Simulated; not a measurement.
# NdO3V, PBEsol with spin-orbit coupling: a self-consistent calculation at fixed positions

Program: an electronic-structure code (development build), plane waves with its own PAW datasets. The cell is strained, with displaced atoms. It was generated, and needn't be a real material.

## Input

Lengths are in Å, energies in eV and positions fractional. Keys for the starting density, mixing and convergence are left out.

```yaml
crystal:
  lattice:
    - [3.833362, 0.001194, -0.006771]
    - [0.001194, 3.820428, -0.02048]
    - [-0.006771, -0.02048, 3.811325]
  atoms:
    - { symbol: Nd, position: [0.008579, 0.964531, 0.019897] }
    - { symbol: O, position: [0.472953, 0.532708, 0.985943] }
    - { symbol: O, position: [0.055267, 0.494061, 0.523489] }
    - { symbol: O, position: [0.50398, 0.968898, 0.520659] }
    - { symbol: V, position: [0.508983, 0.520325, 0.491531] }
kpoints:
  mp_grid: { grid: [5, 5, 5], shift: [0.5, 0.0, 0.0] }
magnetization:
  noncollinear: true
  spin_orbit: true
scf:
  occupations: { method: fermi_dirac }
hamiltonian:
  pseudopotentials: { kind: paw_fr }
  xc: pbesol
basis:
  ecutwfc: 420
```

## Result

- Free energy: -11815.3294 eV per cell, -2363.0659 eV per atom (its zero depends on the PAW datasets)
- Energy extrapolated to zero smearing: -11815.1027 eV per cell
- Valence electrons: 45
- k-points at the start of the run: 63
- Spin: spinor wavefunctions, with every site's spin moment under 0.01 μB

Electrons near each atom are the smooth valence density's integral over a sphere (radii in Å: Nd 1.40, O 0.95, V 1.40). The spheres may overlap, only waves up to 11 Å⁻¹ are summed, and the values aren't ionic charges.

| Atom | Electrons |
|---|---|
| Nd 1 | 11.53 |
| O 2 | 5.75 |
| O 3 | 5.77 |
| O 4 | 5.78 |
| V 5 | 14.23 |

Long-wave Fourier components of the smooth valence density, as the integral over the cell of the density times exp(-iG·r), in electrons:

| h k l | d, Å | Re | Im |
|---|---|---|---|
| 1 0 0 | 3.833 | -6.39 | -2.36 |
| 0 1 0 | 3.820 | -6.30 | 4.95 |
| 0 0 1 | 3.811 | -6.12 | 0.25 |
| 0 1 -1 | 2.713 | 9.11 | 1.22 |
| 1 0 -1 | 2.708 | 9.25 | 0.51 |
| 1 1 0 | 2.707 | 9.29 | -0.02 |
| 1 -1 0 | 2.705 | 9.12 | 3.01 |
| 1 0 1 | 2.698 | 9.69 | -0.76 |
| 0 1 1 | 2.684 | 9.11 | -0.26 |
| 1 1 -1 | 2.217 | 7.81 | 2.73 |
| 1 -1 1 | 2.211 | 6.67 | -3.79 |
| 1 -1 -1 | 2.201 | 7.63 | -0.89 |
| 1 1 1 | 2.196 | 7.59 | -0.18 |
| 2 0 0 | 1.917 | 15.9 | -1.92 |

A later search on this cell and these settings reached a lower state, so the state above isn't the ground state. An open f shell has many self-consistent states, and a run often ends in a higher one.
